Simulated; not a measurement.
# CeIn5Co, r2SCAN: a self-consistent calculation at fixed positions

Program: an electronic-structure code (development build), plane waves with its own PAW datasets. The cell is disordered. It was generated, and needn't be a real material.

## Input

Lengths are in Å, energies in eV and positions fractional. Keys for the starting density, mixing and convergence are left out.

```yaml
crystal:
  lattice:
    - [5.604938, -0.118795, 0.313756]
    - [0.666273, 5.196603, 0.094613]
    - [0.204707, -0.161807, 5.740899]
  atoms:
    - { symbol: Ce, position: [0.517563, 0.063856, 0.400666] }
    - { symbol: In, position: [0.742673, 0.364128, 0.978141] }
    - { symbol: In, position: [0.830394, 0.528726, 0.423229] }
    - { symbol: In, position: [0.003526, 0.025961, 0.664827] }
    - { symbol: In, position: [0.237313, 0.473709, 0.041234] }
    - { symbol: Co, position: [0.265977, 0.581617, 0.563361] }
    - { symbol: In, position: [0.537469, 0.849333, 0.897023] }
kpoints:
  mp_grid: { grid: [3, 4, 3], shift: [0.0, 0.0, 0.0] }
magnetization:
  spin_polarized: false
scf:
  occupations: { method: tetrahedron }
  lower_state_search: standard
hamiltonian:
  pseudopotentials: { kind: paw }
  xc: r2scan
basis:
  ecutwfc: 500
```

## Result

- Free energy: -39778.2085 eV per cell, -5682.6012 eV per atom (its zero depends on the PAW datasets)
- Valence electrons: 94
- k-points at the start of the run: 19
- Spin: not polarised

Electrons near each atom are the smooth valence density's integral over a sphere (radii in Å: Ce 1.40, In 1.40, Co 1.39). The spheres may overlap, only waves up to 11 Å⁻¹ are summed, and the values aren't ionic charges.

| Atom | Electrons |
|---|---|
| Ce 1 | 9.40 |
| In 2 | 11.66 |
| In 3 | 11.57 |
| In 4 | 11.56 |
| In 5 | 11.50 |
| Co 6 | 16.39 |
| In 7 | 11.64 |

Long-wave Fourier components of the smooth valence density, as its integral over the cell times exp(-iG·r), in electrons:

| h k l | d, Å | Re | Im |
|---|---|---|---|
| 0 0 1 | 5.722 | -6.78 | 10.4 |
| 1 0 0 | 5.559 | -4.42 | -2.67 |
| 0 1 0 | 5.209 | -16.7 | 3.31 |
| 1 0 1 | 4.186 | -4.07 | 11.1 |
| 1 1 0 | 4.024 | 3.60 | 3.18 |
| 0 1 -1 | 3.882 | 5.59 | -15.9 |
| 0 1 1 | 3.823 | -6.44 | 1.01 |
| 1 0 -1 | 3.813 | -13.7 | 3.95 |
| 1 -1 0 | 3.611 | -14.3 | 14.6 |
| 1 1 1 | 3.381 | -1.61 | 5.39 |
| 1 1 -1 | 3.209 | -4.95 | -19.4 |
| 1 -1 1 | 3.157 | -12.1 | 10.1 |
| 1 -1 -1 | 2.961 | 10.4 | -1.60 |
| 0 0 2 | 2.861 | 25.9 | -0.04 |

This state isn't known to be the ground state.
